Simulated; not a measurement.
# K2HgO2, r2SCAN: a self-consistent calculation at fixed positions

Program: an electronic-structure code (development build), plane waves with its own PAW datasets. The cell matches entry 1537420 of the Crystallography Open Database, at 0.981 times its volume per atom.

## Input

Lengths are in Å, energies in eV and positions fractional. Keys for the starting density, mixing and convergence are left out.

```yaml
crystal:
  lattice:
    - [0.0, 3.902711, 0.0]
    - [3.902711, 0.0, 0.0]
    - [1.951356, 1.951356, -6.89532]
  atoms:
    - { symbol: K, position: [0.331, 0.331, 0.338] }
    - { symbol: K, position: [0.669, 0.669, 0.662] }
    - { symbol: Hg, position: [0.0, 0.0, 0.0] }
    - { symbol: O, position: [0.141, 0.141, 0.718] }
    - { symbol: O, position: [0.859, 0.859, 0.282] }
kpoints:
  mp_grid: { grid: [5, 5, 3], shift: [0.5, 0.5, 0.5] }
magnetization:
  spin_polarized: false
scf:
  occupations: { method: fermi_dirac, width: 0.0902 }
  lower_state_search: "off"
hamiltonian:
  pseudopotentials: { kind: paw }
  xc: r2scan
basis:
  ecutwfc: 500
```

## Result

- Free energy: -18050.7172 eV per cell, -3610.1434 eV per atom (its zero depends on the PAW datasets)
- Energy extrapolated to zero smearing: -18050.7172 eV per cell
- Valence electrons: 50
- k-points at the start of the run: 24
- Spin: not polarised

Electrons near each atom are the smooth valence density's integral over a sphere (radii in Å: K 1.40, Hg 1.40, O 0.95). The spheres may overlap, only waves up to 11 Å⁻¹ are summed, and the values aren't ionic charges.

| Atom | Electrons |
|---|---|
| K 1 | 7.88 |
| K 2 | 7.88 |
| Hg 3 | 18.95 |
| O 4 | 5.64 |
| O 5 | 5.64 |

Long-wave Fourier components of the smooth valence density, as its integral over the cell times exp(-iG·r), in electrons:

| h k l | d, Å | Re | Im |
|---|---|---|---|
| 0 0 1 | 6.895 | 7.43 | 0.00 |
| 0 1 1 | 3.755 | 15.2 | 0.00 |
| 1 0 1 | 3.755 | 15.2 | 0.00 |
| 0 1 0 | 3.755 | 15.2 | 0.00 |
| 1 0 0 | 3.755 | 15.2 | 0.00 |
| 0 0 2 | 3.448 | -0.62 | 0.00 |
| 0 1 2 | 2.975 | 14.4 | 0.00 |
| 0 1 -1 | 2.975 | 14.4 | 0.00 |
| 1 0 2 | 2.975 | 14.4 | 0.00 |
| 1 0 -1 | 2.975 | 14.4 | 0.00 |
| 1 1 1 | 2.760 | 29.3 | 0.00 |
| 1 -1 0 | 2.760 | 29.3 | 0.00 |
| 1 -1 1 | 2.562 | 4.57 | 0.00 |
| 1 -1 -1 | 2.562 | 4.57 | 0.00 |

This state isn't known to be the ground state.
